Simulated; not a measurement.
# Pr3InOPbPd3, r2SCAN: a self-consistent calculation at fixed positions

Program: an electronic-structure code (development build), plane waves with its own PAW datasets. The cell is a stack of two films. It was generated, and needn't be a real material.

## Input

Lengths are in Å, energies in eV and positions fractional. Keys for the starting density, mixing and convergence are left out.

```yaml
crystal:
  lattice:
    - [4.415673, -0.002662, 0.001821]
    - [-0.002662, 4.402808, -0.008291]
    - [0.004161, -0.018944, 10.062464]
  atoms:
    - { symbol: Pr, position: [0.10625, 0.11868, 0.446824] }
    - { symbol: Pr, position: [0.592017, 0.105217, 0.14902] }
    - { symbol: Pr, position: [0.095054, 0.617149, 0.153431] }
    - { symbol: In, position: [0.606248, 0.61661, 0.441502] }
    - { symbol: O, position: [0.109531, 0.106088, 0.147279] }
    - { symbol: Pb, position: [0.55812, 0.196116, 0.869363] }
    - { symbol: Pd, position: [0.049889, 0.190667, 0.715062] }
    - { symbol: Pd, position: [0.052532, 0.70665, 0.874142] }
    - { symbol: Pd, position: [0.551441, 0.702851, 0.716549] }
kpoints:
  mp_grid: { grid: [4, 4, 2], shift: [0.5, 0.0, 0.5] }
magnetization:
  spin_polarized: false
scf:
  occupations: { method: fermi_dirac }
  lower_state_search: standard
hamiltonian:
  pseudopotentials: { kind: paw }
  xc: r2scan
basis:
  ecutwfc: 500
```

## Result

- Free energy: -59903.7915 eV per cell, -6655.9768 eV per atom (its zero depends on the PAW datasets)
- Energy extrapolated to zero smearing: -59903.4053 eV per cell
- Valence electrons: 126
- k-points at the start of the run: 16
- Spin: not polarised

Electrons near each atom are the smooth valence density's integral over a sphere (radii in Å: Pr 1.40, In 1.40, O 0.95, Pb 1.40, Pd 1.40). The spheres may overlap, only waves up to 11 Å⁻¹ are summed, and the values aren't ionic charges.

| Atom | Electrons |
|---|---|
| Pr 1 | 10.46 |
| Pr 2 | 10.80 |
| Pr 3 | 10.76 |
| In 4 | 11.60 |
| O 5 | 5.86 |
| Pb 6 | 12.25 |
| Pd 7 | 17.34 |
| Pd 8 | 17.32 |
| Pd 9 | 17.29 |

Long-wave Fourier components of the smooth valence density, as its integral over the cell times exp(-iG·r), in electrons:

| h k l | d, Å | Re | Im |
|---|---|---|---|
| 0 0 1 | 10.062 | 8.36 | 23.3 |
| 0 0 2 | 5.031 | -21.2 | 3.44 |
| 1 0 0 | 4.416 | 7.08 | -3.47 |
| 0 1 0 | 4.403 | 3.78 | 3.08 |
| 1 0 1 | 4.045 | 4.73 | -3.24 |
| 1 0 -1 | 4.042 | 7.99 | -4.05 |
| 0 1 -1 | 4.039 | 8.05 | 2.83 |
| 0 1 1 | 4.028 | -1.70 | -1.39 |
| 0 0 3 | 3.354 | -24.3 | -24.5 |
| 1 0 2 | 3.320 | -4.47 | 0.83 |
| 0 1 -2 | 3.320 | 5.31 | 7.43 |
| 1 0 -2 | 3.317 | 1.12 | 2.07 |
| 0 1 2 | 3.307 | -10.7 | -5.14 |
| 1 -1 0 | 3.120 | 9.20 | 2.75 |

This state isn't known to be the ground state.
